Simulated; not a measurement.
# N2Au2Ca6, PBE: a self-consistent calculation at fixed positions

Program: an electronic-structure code (development build), plane waves with its own PAW datasets. The cell is strained, with displaced atoms. It was generated, and needn't be a real material.

## Input

Lengths are in Å, energies in eV and positions fractional. Keys for the starting density, mixing and convergence are left out.

```yaml
crystal:
  lattice:
    - [4.863071, -0.029253, -4.823047]
    - [-0.056824, 4.603365, -0.027571]
    - [4.738531, -0.084395, 4.698507]
  atoms:
    - { symbol: "N", position: [0.001241, 0.491824, 0.504547] }
    - { symbol: "N", position: [0.494647, 0.498466, 0.990651] }
    - { symbol: Au, position: [0.992859, 0.017801, 0.007178] }
    - { symbol: Au, position: [0.501621, 0.992883, 0.512437] }
    - { symbol: Ca, position: [0.263118, 0.506319, 0.749872] }
    - { symbol: Ca, position: [0.749015, 0.485925, 0.249331] }
    - { symbol: Ca, position: [0.991142, 0.030143, 0.500519] }
    - { symbol: Ca, position: [0.507596, 0.991311, 0.993813] }
    - { symbol: Ca, position: [0.263824, 0.517761, 0.251874] }
    - { symbol: Ca, position: [0.741407, 0.504872, 0.738731] }
kpoints:
  mp_grid: { grid: [3, 4, 3], shift: [0.5, 0.0, 0.0] }
magnetization:
  spin_polarized: false
scf:
  occupations: { method: cold, width: 0.0906 }
  lower_state_search: "off"
hamiltonian:
  pseudopotentials: { kind: paw }
  xc: pbe
basis:
  ecutwfc: 420
```

## Result

- Free energy: -37974.6810 eV per cell, -3797.4681 eV per atom (its zero depends on the PAW datasets)
- Energy extrapolated to zero smearing: -37974.6818 eV per cell
- Valence electrons: 108
- k-points at the start of the run: 19
- Spin: not polarised

Electrons near each atom are the smooth valence density's integral over a sphere (radii in Å: N 1.02, Au 1.40, Ca 1.40). The spheres may overlap, only waves up to 11 Å⁻¹ are summed, and the values aren't ionic charges.

| Atom | Electrons |
|---|---|
| N 1 | 4.82 |
| N 2 | 4.86 |
| Au 3 | 17.78 |
| Au 4 | 17.81 |
| Ca 5 | 8.63 |
| Ca 6 | 8.56 |
| Ca 7 | 8.73 |
| Ca 8 | 8.68 |
| Ca 9 | 8.58 |
| Ca 10 | 8.62 |

Long-wave Fourier components of the smooth valence density, as the integral over the cell of the density times exp(-iG·r), in electrons:

| h k l | d, Å | Re | Im |
|---|---|---|---|
| 1 0 0 | 6.849 | -1.99 | 1.69 |
| 0 0 1 | 6.671 | -0.68 | 1.35 |
| 1 0 1 | 4.798 | 6.88 | -2.73 |
| 1 0 -1 | 4.759 | 6.77 | 2.63 |
| 0 1 0 | 4.602 | 6.68 | -1.62 |
| 1 -1 0 | 3.835 | -0.17 | 5.72 |
| 0 1 -1 | 3.834 | 1.03 | -0.72 |
| 1 1 0 | 3.805 | 2.84 | -2.51 |
| 0 1 1 | 3.744 | 0.14 | -0.11 |
| 2 0 0 | 3.424 | 21.7 | 2.57 |
| 1 -1 1 | 3.363 | 21.2 | 0.38 |
| 0 0 2 | 3.336 | 21.0 | -3.27 |
| 1 1 -1 | 3.329 | 21.1 | 3.61 |
| 1 -1 -1 | 3.288 | 20.9 | 0.87 |

This state isn't known to be the ground state.
